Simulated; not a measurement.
# Ce2Fe2Cd2O2, PBE: a self-consistent calculation at fixed positions

Program: an electronic-structure code (development build), plane waves with its own PAW datasets. The cell is a known structure type with other elements put in, then strained and with its atoms displaced. It was generated, and needn't be a real material.

## Input

Lengths are in Å, energies in eV and positions fractional. Keys for the starting density, mixing and convergence are left out.

```yaml
crystal:
  lattice:
    - [4.047719, 0.011532, -0.00692]
    - [0.011532, 4.119012, 0.010363]
    - [-0.015145, 0.02268, 8.8964]
  atoms:
    - { symbol: Ce, position: [0.245898, 0.231018, 0.131966] }
    - { symbol: Ce, position: [0.746908, 0.749778, 0.888068] }
    - { symbol: Fe, position: [0.25966, 0.234498, 0.698452] }
    - { symbol: Fe, position: [0.739527, 0.758446, 0.309485] }
    - { symbol: Cd, position: [0.782576, 0.242641, 0.500946] }
    - { symbol: Cd, position: [0.263455, 0.742408, 0.512697] }
    - { symbol: O, position: [0.798049, 0.240821, 0.001146] }
    - { symbol: O, position: [0.263499, 0.745546, 0.999653] }
kpoints:
  mp_grid: { grid: [5, 5, 2], shift: [0.5, 0.5, 0.5] }
magnetization:
  spin_polarized: false
scf:
  occupations: { method: fermi_dirac }
  lower_state_search: "off"
hamiltonian:
  pseudopotentials: { kind: paw }
  xc: pbe
basis:
  ecutwfc: 420
```

## Result

- Free energy: -39757.2583 eV per cell, -4969.6573 eV per atom (its zero depends on the PAW datasets)
- Energy extrapolated to zero smearing: -39756.9754 eV per cell
- Valence electrons: 108
- k-points at the start of the run: 25
- Spin: not polarised

Electrons near each atom are the smooth valence density's integral over a sphere (radii in Å: Ce 1.40, Fe 1.40, Cd 1.40, O 0.95). The spheres may overlap, only waves up to 11 Å⁻¹ are summed, and the values aren't ionic charges.

| Atom | Electrons |
|---|---|
| Ce 1 | 9.43 |
| Ce 2 | 9.48 |
| Fe 3 | 15.39 |
| Fe 4 | 15.38 |
| Cd 5 | 18.93 |
| Cd 6 | 18.93 |
| O 7 | 5.73 |
| O 8 | 5.72 |

Long-wave Fourier components of the smooth valence density, as its integral over the cell times exp(-iG·r), in electrons:

| h k l | d, Å | Re | Im |
|---|---|---|---|
| 0 0 1 | 8.896 | -21.6 | 0.89 |
| 0 0 2 | 4.448 | 22.9 | -1.91 |
| 0 1 0 | 4.119 | 2.97 | 0.13 |
| 1 0 0 | 4.048 | 1.36 | -0.47 |
| 0 1 1 | 3.745 | 14.1 | -0.02 |
| 0 1 -1 | 3.731 | -14.1 | 0.13 |
| 1 0 -1 | 3.689 | -16.6 | 0.23 |
| 1 0 1 | 3.679 | 16.3 | -0.28 |
| 0 1 2 | 3.030 | -23.4 | 0.97 |
| 0 1 -2 | 3.015 | 20.7 | 2.42 |
| 1 0 -2 | 2.999 | 29.3 | 1.81 |
| 1 0 2 | 2.989 | -21.9 | 1.42 |
| 0 0 3 | 2.965 | -3.49 | 3.00 |
| 1 1 0 | 2.895 | 3.82 | -5.13 |

This state isn't known to be the ground state.
